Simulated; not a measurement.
# Mg2Au2O6, Hartree-Fock: a self-consistent calculation at fixed positions

Program: an electronic-structure code (development build), plane waves with its own PAW datasets. The cell is a known structure type with other elements put in, at an estimated volume. It was generated, and needn't be a real material.

## Input

Lengths are in Å, energies in eV and positions fractional. Keys for the starting density, mixing and convergence are left out.

```yaml
crystal:
  lattice:
    - [2.461006, 4.262586, 0.0]
    - [-2.461006, 4.262586, 0.0]
    - [-2.461006, 1.420859, 4.56663]
  atoms:
    - { symbol: Mg, position: [0.359, 0.282, 0.077] }
    - { symbol: Mg, position: [0.641, 0.718, 0.923] }
    - { symbol: Au, position: [0.15363, 0.69274, 0.46089] }
    - { symbol: Au, position: [0.84637, 0.30726, 0.53911] }
    - { symbol: O, position: [0.5606, 0.2231, 0.7308] }
    - { symbol: O, position: [0.2163, 0.8298, 0.7308] }
    - { symbol: O, position: [0.9539, 0.4855, 0.7308] }
    - { symbol: O, position: [0.4394, 0.7769, 0.2692] }
    - { symbol: O, position: [0.7837, 0.1702, 0.2692] }
    - { symbol: O, position: [0.0461, 0.5145, 0.2692] }
kpoints:
  mp_grid: { grid: [3, 3, 2], shift: [0, 0, 0] }
magnetization:
  spin_polarized: false
scf:
  occupations: { method: fermi_dirac }
hamiltonian:
  pseudopotentials: { kind: paw }
  xc: hf
basis:
  ecutwfc: 420
```

## Result

The hybrid ran on the mesh above. Its free energy and density were then corrected to a 5×5×4 mesh, by adding the change that a PBE run showed between the two meshes.

- Free energy: -33202.7127 eV per cell, -3320.2713 eV per atom (its zero depends on the PAW datasets)
- Valence electrons: 94
- k-points at the start of the run: 10
- Spin: not polarised

Electrons near each atom are the smooth valence density's integral over a sphere (radii in Å: Mg 1.40, Au 1.40, O 0.95). The spheres may overlap, only waves up to 11 Å⁻¹ are summed, and the values aren't ionic charges.

| Atom | Electrons |
|---|---|
| Mg 1 | 9.67 |
| Mg 2 | 9.67 |
| Au 3 | 19.54 |
| Au 4 | 19.54 |
| O 5 | 6.02 |
| O 6 | 6.05 |
| O 7 | 6.04 |
| O 8 | 6.02 |
| O 9 | 6.05 |
| O 10 | 6.04 |

Long-wave Fourier components of the smooth valence density, as its integral over the cell times exp(-iG·r), in electrons:

| h k l | d, Å | Re | Im |
|---|---|---|---|
| 0 0 1 | 4.567 | -18.1 | 0.00 |
| 0 1 1 | 4.070 | 8.44 | 0.00 |
| 1 0 0 | 4.070 | 8.42 | 0.00 |
| 1 1 0 | 4.070 | 8.47 | 0.00 |
| 0 1 0 | 3.619 | -15.8 | 0.00 |
| 1 0 -1 | 3.619 | -15.7 | 0.00 |
| 1 1 1 | 3.619 | -15.7 | 0.00 |
| 0 1 2 | 2.670 | -25.5 | 0.00 |
| 1 0 1 | 2.670 | -25.4 | 0.00 |
| 1 1 -1 | 2.670 | -25.4 | 0.00 |
| 1 -1 -1 | 2.461 | 20.6 | 0.00 |
| 1 2 1 | 2.461 | 20.7 | 0.00 |
| 2 1 0 | 2.461 | 20.6 | 0.00 |
| 0 1 -1 | 2.305 | 4.39 | 0.00 |

This state isn't known to be the ground state.
